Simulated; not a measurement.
# FeO3Ba, PBE0: a self-consistent calculation at fixed positions

Program: an electronic-structure code (development build), plane waves with its own PAW datasets. The cell is strained, with displaced atoms. It was generated, and needn't be a real material.

## Input

Lengths are in Å, energies in eV and positions fractional. Keys for the starting density, mixing and convergence are left out.

```yaml
crystal:
  lattice:
    - [4.138094, -0.120907, -0.048203]
    - [-0.120907, 4.064557, -0.074057]
    - [-0.048203, -0.074057, 3.96191]
  atoms:
    - { symbol: Fe, position: [0.512491, 0.469305, 0.453928], spin: 4.0 }
    - { symbol: O, position: [0.528489, 0.547287, 0.032549], spin: 0.0 }
    - { symbol: O, position: [0.966676, 0.491489, 0.463714], spin: 0.0 }
    - { symbol: O, position: [0.513159, 0.010223, 0.430988], spin: 0.0 }
    - { symbol: Ba, position: [0.97085, 0.967604, 0.000201], spin: 0.0 }
kpoints:
  mp_grid: { grid: [3, 3, 3], shift: [0, 0, 0] }
magnetization:
  spin_polarized: true
scf:
  occupations: { method: fermi_dirac }
  lower_state_search: full
hamiltonian:
  pseudopotentials: { kind: paw }
  xc: pbe0
basis:
  ecutwfc: 420
```

## Result

The hybrid ran on the mesh above. Its free energy and density were then corrected to a 4×5×5 mesh, by adding the change that a PBE run showed between the two meshes.

- Free energy: -12135.5424 eV per cell, -2427.1085 eV per atom (its zero depends on the PAW datasets)
- Valence electrons: 44
- Spin: collinear
- Total spin moment of the cell: about 4.1 μB

Electrons near each atom are the smooth valence density's integral over a sphere (radii in Å: Fe 1.40, O 0.95, Ba 1.40). The spheres may overlap, only waves up to 11 Å⁻¹ are summed, and the values aren't ionic charges. The spin moments are the program's own, from other spheres that don't overlap.

| Atom | Electrons | Spin moment, μB |
|---|---|---|
| Fe 1 | 16.36 | 3.26 |
| O 2 | 5.74 | 0.11 |
| O 3 | 5.66 | 0.01 |
| O 4 | 5.67 | 0.02 |
| Ba 5 | 7.44 | 0.01 |

Long-wave Fourier components of the smooth valence density, as its integral over the cell times exp(-iG·r), in electrons:

| h k l | d, Å | Re | Im |
|---|---|---|---|
| 1 0 0 | 4.132 | -12.6 | 4.48 |
| 0 1 0 | 4.057 | -12.2 | -0.48 |
| 0 0 1 | 3.959 | -11.5 | -8.04 |
| 1 -1 0 | 2.985 | 9.53 | -3.19 |
| 1 0 -1 | 2.896 | 8.31 | -5.61 |
| 0 1 -1 | 2.889 | 10.0 | 1.33 |
| 1 0 1 | 2.823 | 9.58 | 4.08 |
| 1 1 0 | 2.812 | 8.80 | -0.10 |
| 0 1 1 | 2.781 | 8.65 | 7.29 |
| 1 -1 1 | 2.394 | 3.06 | 2.40 |
| 1 -1 -1 | 2.373 | 4.45 | 4.42 |
| 1 1 -1 | 2.341 | 2.68 | -0.50 |
| 1 1 1 | 2.247 | 2.24 | -2.61 |
| 2 0 0 | 2.066 | 18.4 | -1.26 |

This state isn't known to be the ground state. A hybrid can settle in a wrong state on a partly filled d or f shell, so these values are doubtful.
